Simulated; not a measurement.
# GaMn3NIr4P2, a composed functional: a self-consistent calculation at fixed positions

Program: an electronic-structure code (development build), plane waves with its own PAW datasets. The cell is a stack of two films. It was generated, and needn't be a real material.

## Input

Lengths are in Å, energies in eV and positions fractional. Keys for the starting density, mixing and convergence are left out.

```yaml
crystal:
  lattice:
    - [3.837419, -0.059224, 0.08997]
    - [0.059224, -3.931547, 0.048274]
    - [0.236862, -0.12709, 10.905015]
  atoms:
    - { symbol: Ga, position: [0.577668, 0.631807, 0.097933], spin: 0.0 }
    - { symbol: Mn, position: [0.097418, 0.12747, 0.092864], spin: 4.5 }
    - { symbol: Mn, position: [0.04107, 0.63312, 0.283336], spin: -4.5 }
    - { symbol: Mn, position: [0.585862, 0.149521, 0.286577], spin: 4.5 }
    - { symbol: "N", position: [0.044925, 0.131541, 0.280857], spin: 0.0 }
    - { symbol: Ir, position: [0.523501, 0.695682, 0.47245], spin: -1.0 }
    - { symbol: Ir, position: [0.055405, 0.189246, 0.731394], spin: 1.0 }
    - { symbol: Ir, position: [0.04483, 0.193918, 0.485353], spin: -1.0 }
    - { symbol: Ir, position: [0.551366, 0.704905, 0.746629], spin: 1.0 }
    - { symbol: P, position: [0.022224, 0.658424, 0.610301], spin: 0.0 }
    - { symbol: P, position: [0.581473, 0.180681, 0.866279], spin: 0.0 }
kpoints:
  mp_grid: { grid: [5, 5, 2], shift: [0.0, 0.0, 0.0] }
magnetization:
  spin_polarized: true
scf:
  occupations: { method: fermi_dirac }
hamiltonian:
  pseudopotentials: { kind: paw }
  xc: { exchange: r2scan, correlation: pbe }
basis:
  ecutwfc: 500
```

## Result

- Free energy: -65192.2435 eV per cell, -5926.5676 eV per atom (its zero depends on the PAW datasets)
- Energy extrapolated to zero smearing: -65192.1595 eV per cell
- Valence electrons: 141
- k-points at the start of the run: 26
- Spin: collinear
- Total spin moment of the cell: about 4.1 μB

Electrons near each atom are the smooth valence density's integral over a sphere (radii in Å: Ga 1.40, Mn 1.40, N 1.02, Ir 1.40, P 1.39). The spheres may overlap, only waves up to 11 Å⁻¹ are summed, and the values aren't ionic charges. The spin moments are the program's own, from other spheres that don't overlap.

| Atom | Electrons | Spin moment, μB |
|---|---|---|
| Ga 1 | 12.02 | -0.12 |
| Mn 2 | 14.16 | 3.55 |
| Mn 3 | 14.80 | -3.10 |
| Mn 4 | 15.07 | 2.84 |
| N 5 | 5.24 | -0.01 |
| Ir 6 | 16.15 | 0.07 |
| Ir 7 | 16.38 | 0.03 |
| Ir 8 | 16.24 | 0.11 |
| Ir 9 | 16.31 | -0.02 |
| P 10 | 5.83 | 0.00 |
| P 11 | 4.99 | -0.01 |

Long-wave Fourier components of the smooth valence density, as its integral over the cell times exp(-iG·r), in electrons:

| h k l | d, Å | Re | Im |
|---|---|---|---|
| 0 0 1 | 10.894 | -19.8 | -13.8 |
| 0 0 2 | 5.447 | -19.3 | -6.33 |
| 0 1 0 | 3.929 | 3.89 | -4.31 |
| 1 0 0 | 3.833 | 5.35 | -0.86 |
| 0 1 1 | 3.724 | -1.11 | -2.79 |
| 0 1 -1 | 3.670 | 4.75 | -1.06 |
| 1 0 1 | 3.668 | -3.76 | -3.36 |
| 0 0 3 | 3.631 | -6.23 | -27.6 |
| 1 0 -1 | 3.567 | -4.58 | 4.83 |
| 0 1 2 | 3.222 | -0.48 | 2.12 |
| 1 0 2 | 3.203 | -7.18 | -10.1 |
| 0 1 -2 | 3.153 | -2.30 | 1.28 |
| 1 0 -2 | 3.071 | 1.53 | 1.82 |
| 1 1 0 | 2.786 | 1.53 | -36.3 |

This state isn't known to be the ground state.
